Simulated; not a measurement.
# Sr2NBr, r2SCAN: a self-consistent calculation at fixed positions

Program: an electronic-structure code (development build), plane waves with its own PAW datasets. The cell is strained, with displaced atoms. It was generated, and needn't be a real material.

## Input

Lengths are in Å, energies in eV and positions fractional. Keys for the starting density, mixing and convergence are left out.

```yaml
crystal:
  lattice:
    - [3.827749, -0.010701, 0.020126]
    - [-1.923142, 3.355229, 0.003367]
    - [0.043433, -2.204542, 7.042067]
  atoms:
    - { symbol: Sr, position: [0.246061, 0.431451, 0.676789] }
    - { symbol: Sr, position: [0.783183, 0.528152, 0.320486] }
    - { symbol: "N", position: [0.476017, 0.983154, 0.496496] }
    - { symbol: Br, position: [0.004535, 0.008792, 0.004145] }
kpoints:
  mp_grid: { grid: [6, 6, 3], shift: [0.5, 0.5, 0.5] }
magnetization:
  spin_polarized: false
scf:
  occupations: { method: gaussian, width: 0.03 }
  lower_state_search: "off"
hamiltonian:
  pseudopotentials: { kind: paw }
  xc: r2scan
basis:
  ecutwfc: 500
```

## Result

- Free energy: -10293.7621 eV per cell, -2573.4405 eV per atom (its zero depends on the PAW datasets)
- Energy extrapolated to zero smearing: -10293.7621 eV per cell
- Valence electrons: 32
- k-points at the start of the run: 54
- Spin: not polarised

Electrons near each atom are the smooth valence density's integral over a sphere (radii in Å: Sr 1.40, N 1.02, Br 1.40). The spheres may overlap, only waves up to 11 Å⁻¹ are summed, and the values aren't ionic charges.

| Atom | Electrons |
|---|---|
| Sr 1 | 8.19 |
| Sr 2 | 8.19 |
| N 3 | 4.79 |
| Br 4 | 6.20 |

Long-wave Fourier components of the smooth valence density, as the integral over the cell of the density times exp(-iG·r), in electrons:

| h k l | d, Å | Re | Im |
|---|---|---|---|
| 0 0 1 | 7.051 | -6.26 | -0.34 |
| 0 0 2 | 3.525 | 1.00 | -0.13 |
| 0 1 -1 | 3.304 | 0.98 | -0.26 |
| 1 -1 0 | 3.288 | 1.31 | -0.51 |
| 1 0 0 | 3.282 | 0.67 | -0.81 |
| 0 1 0 | 3.201 | -2.47 | -0.99 |
| 1 -1 1 | 3.182 | -2.42 | 2.27 |
| 1 0 -1 | 3.152 | -2.40 | 1.41 |
| 1 0 1 | 2.826 | 13.3 | -0.13 |
| 0 1 -2 | 2.819 | 13.1 | 0.99 |
| 1 -1 -1 | 2.812 | 12.8 | -1.31 |
| 0 1 1 | 2.637 | 4.43 | 0.15 |
| 1 -1 2 | 2.624 | 4.10 | -1.34 |
| 1 0 -2 | 2.593 | 4.47 | -0.85 |

This state isn't known to be the ground state.
